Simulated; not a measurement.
# InEuRhLaAu5, PBE +U: a self-consistent calculation at fixed positions

Program: an electronic-structure code (development build), plane waves with its own PAW datasets. The cell is a stack of two films. It was generated, and needn't be a real material.

## Input

Lengths are in Å, energies in eV and positions fractional. Keys for the starting density, mixing and convergence are left out.

```yaml
crystal:
  lattice:
    - [5.232656, 0.045698, 0.000771]
    - [-2.576753, 4.519308, -0.013777]
    - [0.001345, -0.026979, 9.086093]
  atoms:
    - { symbol: In, position: [0.470798, 0.103669, 0.17091] }
    - { symbol: Eu, position: [0.121262, 0.50045, 0.118434], spin: 7.0 }
    - { symbol: Rh, position: [0.824074, 0.816279, 0.246154], spin: 1.0 }
    - { symbol: La, position: [0.495612, 0.70929, 0.836566] }
    - { symbol: Au, position: [0.883565, 0.389052, 0.802688] }
    - { symbol: Au, position: [0.192829, 0.088171, 0.799266] }
    - { symbol: Au, position: [0.056591, 0.833612, 0.518128] }
    - { symbol: Au, position: [0.991008, 0.206462, 0.485522] }
    - { symbol: Au, position: [0.468498, 0.219497, 0.530288] }
kpoints:
  mp_grid: { grid: [4, 4, 2], shift: [0.0, 0.0, 0.5] }
magnetization:
  spin_polarized: true
scf:
  occupations: { method: fermi_dirac }
hamiltonian:
  pseudopotentials: { kind: paw }
  xc: pbe
  hubbard:
    projectors: all-electron-ortho-atomic
    sites:
      - { species: Eu, l: f, u_eff: 6.31 }
      - { species: Rh, l: d, u_eff: 0.87 }
basis:
  ecutwfc: 420
```

## Result

- Free energy: -92758.0123 eV per cell, -10306.4458 eV per atom (its zero depends on the PAW datasets)
- Energy extrapolated to zero smearing: -92757.9362 eV per cell
- Valence electrons: 153
- k-points at the start of the run: 16
- Spin: collinear
- Total spin moment of the cell: about 7.0 μB

Electrons near each atom are the smooth valence density's integral over a sphere (radii in Å: In 1.40, Eu 1.40, Rh 1.40, La 1.40, Au 1.40). The spheres may overlap, only waves up to 11 Å⁻¹ are summed, and the values aren't ionic charges. The spin moments are the program's own, from other spheres that don't overlap.

| Atom | Electrons | Spin moment, μB |
|---|---|---|
| In 1 | 11.43 | 0.01 |
| Eu 2 | 14.99 | 6.85 |
| Rh 3 | 16.03 | -0.16 |
| La 4 | 8.28 | 0.01 |
| Au 5 | 17.91 | -0.01 |
| Au 6 | 17.93 | 0.00 |
| Au 7 | 18.79 | -0.01 |
| Au 8 | 18.33 | -0.01 |
| Au 9 | 18.42 | 0.00 |

Long-wave Fourier components of the smooth valence density, as its integral over the cell times exp(-iG·r), in electrons:

| h k l | d, Å | Re | Im |
|---|---|---|---|
| 0 0 1 | 9.086 | -19.3 | 8.64 |
| 1 0 0 | 4.568 | 30.4 | -10.0 |
| 0 0 2 | 4.543 | -1.68 | -3.96 |
| 0 1 0 | 4.542 | 14.8 | -21.1 |
| 1 -1 0 | 4.500 | 2.09 | -17.8 |
| 1 0 -1 | 4.086 | -19.4 | -4.48 |
| 1 0 1 | 4.077 | 0.04 | 2.95 |
| 0 1 -1 | 4.072 | -37.8 | 13.4 |
| 0 1 1 | 4.053 | -1.43 | 7.81 |
| 1 -1 1 | 4.038 | -6.79 | 13.8 |
| 1 -1 -1 | 4.027 | -23.6 | 20.3 |
| 1 0 -2 | 3.226 | 11.3 | -20.0 |
| 0 1 -2 | 3.221 | 0.61 | -13.0 |
| 1 0 2 | 3.217 | -4.83 | -5.39 |

This state isn't known to be the ground state.
